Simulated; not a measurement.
# B2Cl5Ir6, PBEsol: a self-consistent calculation at fixed positions

Program: an electronic-structure code (development build), plane waves with its own PAW datasets. The cell is a known structure type with other elements put in, at an estimated volume. It was generated, and needn't be a real material.

## Input

Lengths are in Å, energies in eV and positions fractional. Keys for the starting density, mixing and convergence are left out.

```yaml
crystal:
  lattice:
    - [3.341305, 5.787306, 0.0]
    - [-3.341305, 5.787306, 0.0]
    - [0.0, 0.0, 5.687771]
  atoms:
    - { symbol: B, position: [0.0, 0.0, 0.5] }
    - { symbol: Cl, position: [0.0, 0.5982, 0.0] }
    - { symbol: Cl, position: [0.5982, 0.4018, 0.0] }
    - { symbol: Cl, position: [0.4018, 0.0, 0.0] }
    - { symbol: B, position: [0.0, 0.0, 0.0] }
    - { symbol: Cl, position: [0.3333, 0.3334, 0.5] }
    - { symbol: Cl, position: [0.6667, 0.6666, 0.5] }
    - { symbol: Ir, position: [0.2551, 0.7449, 0.2542] }
    - { symbol: Ir, position: [0.7449, 0.0, 0.7458] }
    - { symbol: Ir, position: [0.0, 0.2551, 0.2542] }
    - { symbol: Ir, position: [0.2551, 0.7449, 0.7458] }
    - { symbol: Ir, position: [0.7449, 0.0, 0.2542] }
    - { symbol: Ir, position: [0.0, 0.2551, 0.7458] }
kpoints:
  mp_grid: { grid: [3, 3, 3], shift: [0.0, 0.0, 0.5] }
magnetization:
  spin_polarized: false
scf:
  occupations: { method: methfessel_paxton, width: 0.08 }
  lower_state_search: "off"
hamiltonian:
  pseudopotentials: { kind: paw }
  xc: pbesol
basis:
  ecutwfc: 420
```

## Result

- Free energy: -76394.4701 eV per cell, -5876.4977 eV per atom (its zero depends on the PAW datasets)
- Energy extrapolated to zero smearing: -76394.4676 eV per cell
- Valence electrons: 143
- k-points at the start of the run: 8
- Spin: not polarised

Electrons near each atom are the smooth valence density's integral over a sphere (radii in Å: B 1.15, Cl 1.28, Ir 1.40). The spheres may overlap, only waves up to 11 Å⁻¹ are summed, and the values aren't ionic charges.

| Atom | Electrons |
|---|---|
| B 1 | 3.15 |
| Cl 2 | 6.16 |
| Cl 3 | 6.16 |
| Cl 4 | 6.16 |
| B 5 | 3.07 |
| Cl 6 | 6.05 |
| Cl 7 | 6.05 |
| Ir 8 | 15.81 |
| Ir 9 | 15.81 |
| Ir 10 | 15.81 |
| Ir 11 | 15.81 |
| Ir 12 | 15.81 |
| Ir 13 | 15.81 |

Long-wave Fourier components of the smooth valence density, as its integral over the cell times exp(-iG·r), in electrons:

| h k l | d, Å | Re | Im |
|---|---|---|---|
| 0 1 0 | 5.787 | 22.7 | 0.00 |
| 1 0 0 | 5.787 | 22.7 | 0.00 |
| 1 1 0 | 5.787 | 22.7 | 0.00 |
| 0 0 1 | 5.688 | 3.33 | 0.00 |
| 0 1 1 | 4.057 | 1.05 | 0.00 |
| 0 1 -1 | 4.057 | 1.05 | 0.00 |
| 1 0 1 | 4.057 | 1.05 | 0.00 |
| 1 0 -1 | 4.057 | 1.05 | 0.00 |
| 1 1 1 | 4.057 | 1.05 | 0.00 |
| 1 1 -1 | 4.057 | 1.05 | 0.00 |
| 1 2 0 | 3.341 | -17.1 | 36.5 |
| 1 -1 0 | 3.341 | -17.1 | 36.5 |
| 2 1 0 | 3.341 | -17.1 | -36.5 |
| 0 2 0 | 2.894 | -14.5 | 0.00 |

This state isn't known to be the ground state.
